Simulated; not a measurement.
# Si2TbCo2, PBE +U: a self-consistent calculation at fixed positions

Program: an electronic-structure code (development build), plane waves with its own PAW datasets. The cell is a known structure type with other elements put in, at an estimated volume. It was generated, and needn't be a real material.

## Input

Lengths are in Å, energies in eV and positions fractional. Keys for the starting density, mixing and convergence are left out.

```yaml
crystal:
  lattice:
    - [0.0, 3.91510675, 0.0]
    - [3.91510675, 0.0, 0.0]
    - [1.95755287, 1.95755287, -4.83456303]
  atoms:
    - { symbol: Si, position: [0.377, 0.377, 0.246], spin: 0.0 }
    - { symbol: Si, position: [0.623, 0.623, 0.754], spin: 0.0 }
    - { symbol: Tb, position: [0.0, 0.0, 0.0], spin: 6.0 }
    - { symbol: Co, position: [0.75, 0.25, 0.5], spin: -3.0 }
    - { symbol: Co, position: [0.25, 0.75, 0.5], spin: 3.0 }
kpoints:
  mp_grid: { grid: [5, 5, 4], shift: [0.5, 0.5, 0.0] }
magnetization:
  spin_polarized: true
scf:
  occupations: { method: fermi_dirac, width: 0.0948 }
hamiltonian:
  pseudopotentials: { kind: paw }
  xc: pbe
  hubbard:
    projectors: all-electron-ortho-atomic
    sites:
      - { species: Co, l: d, u_eff: 5.82 }
      - { species: Tb, l: f, u_eff: 7.24 }
basis:
  ecutwfc: 420
```

## Result

- Free energy: -21464.4333 eV per cell, -4292.8867 eV per atom (its zero depends on the PAW datasets)
- Energy extrapolated to zero smearing: -21464.4092 eV per cell
- Valence electrons: 61
- k-points at the start of the run: 51 (the crystal's symmetry wasn't imposed)
- Spin: collinear
- Total spin moment of the cell: about 6.1 μB

Electrons near each atom are the smooth valence density's integral over a sphere (radii in Å: Si 1.40, Tb 1.40, Co 1.39). The spheres may overlap, only waves up to 11 Å⁻¹ are summed, and the values aren't ionic charges. The spin moments are the program's own, from other spheres that don't overlap.

| Atom | Electrons | Spin moment, μB |
|---|---|---|
| Si 1 | 3.86 | -0.01 |
| Si 2 | 3.86 | -0.01 |
| Tb 3 | 16.85 | 6.06 |
| Co 4 | 17.00 | -1.74 |
| Co 5 | 17.00 | 1.72 |

Long-wave Fourier components of the smooth valence density, as its integral over the cell times exp(-iG·r), in electrons:

| h k l | d, Å | Re | Im |
|---|---|---|---|
| 0 0 1 | 4.835 | -14.6 | 0.00 |
| 0 1 0 | 3.629 | 10.7 | 0.00 |
| 1 0 0 | 3.629 | 10.7 | 0.00 |
| 0 1 1 | 3.629 | 10.7 | 0.00 |
| 1 0 1 | 3.629 | 10.7 | 0.00 |
| 1 -1 0 | 2.768 | -11.7 | 0.00 |
| 1 1 1 | 2.768 | -11.7 | 0.00 |
| 0 1 -1 | 2.488 | 10.4 | 0.00 |
| 1 0 -1 | 2.488 | 10.4 | 0.00 |
| 0 1 2 | 2.488 | 10.4 | 0.00 |
| 1 0 2 | 2.488 | 10.4 | 0.00 |
| 0 0 2 | 2.417 | 30.6 | 0.00 |
| 1 1 0 | 2.402 | 31.4 | 0.00 |
| 1 -1 1 | 2.402 | 31.4 | 0.00 |

This state isn't known to be the ground state. An open f shell has many self-consistent states, and a run often ends in a higher one.
